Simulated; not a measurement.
# CdLu, r2SCAN: a self-consistent calculation at fixed positions

Program: an electronic-structure code (development build), plane waves with its own PAW datasets. The cell is a known structure type with other elements put in, at an estimated volume. It was generated, and needn't be a real material.

## Input

Lengths are in Å, energies in eV and positions fractional. Keys for the starting density, mixing and convergence are left out.

```yaml
crystal:
  lattice:
    - [3.622162, 0.0, 0.0]
    - [0.0, 3.622162, 0.0]
    - [0.0, 0.0, 3.622162]
  atoms:
    - { symbol: Cd, position: [0.0, 0.0, 0.0] }
    - { symbol: Lu, position: [0.5, 0.5, 0.5] }
kpoints:
  mp_grid: { grid: [5, 5, 5], shift: [0.0, 0.0, 0.0] }
magnetization:
  spin_polarized: false
scf:
  occupations: { method: fermi_dirac }
  lower_state_search: "off"
hamiltonian:
  pseudopotentials: { kind: paw }
  xc: r2scan
basis:
  ecutwfc: 500
```

## Result

- Free energy: -23012.5322 eV per cell, -11506.2661 eV per atom (its zero depends on the PAW datasets)
- Energy extrapolated to zero smearing: -23012.5036 eV per cell
- Valence electrons: 45
- k-points at the start of the run: 10
- Spin: not polarised

Electrons near each atom are the smooth valence density's integral over a sphere (radii in Å: Cd 1.40, Lu 1.40). The spheres may overlap, only waves up to 11 Å⁻¹ are summed, and the values aren't ionic charges.

| Atom | Electrons |
|---|---|
| Cd 1 | 18.93 |
| Lu 2 | 22.78 |

Long-wave Fourier components of the smooth valence density, as its integral over the cell times exp(-iG·r), in electrons:

| h k l | d, Å | Re | Im |
|---|---|---|---|
| 0 0 1 | 3.622 | -3.79 | 0.00 |
| 0 1 0 | 3.622 | -3.79 | 0.00 |
| 1 0 0 | 3.622 | -3.79 | 0.00 |
| 0 1 1 | 2.561 | 27.4 | 0.00 |
| 0 1 -1 | 2.561 | 27.4 | 0.00 |
| 1 0 1 | 2.561 | 27.4 | 0.00 |
| 1 0 -1 | 2.561 | 27.4 | 0.00 |
| 1 1 0 | 2.561 | 27.4 | 0.00 |
| 1 -1 0 | 2.561 | 27.4 | 0.00 |
| 1 1 1 | 2.091 | -3.54 | 0.00 |
| 1 1 -1 | 2.091 | -3.54 | 0.00 |
| 1 -1 1 | 2.091 | -3.54 | 0.00 |
| 1 -1 -1 | 2.091 | -3.54 | 0.00 |
| 0 0 2 | 1.811 | 19.4 | 0.00 |

This state isn't known to be the ground state.
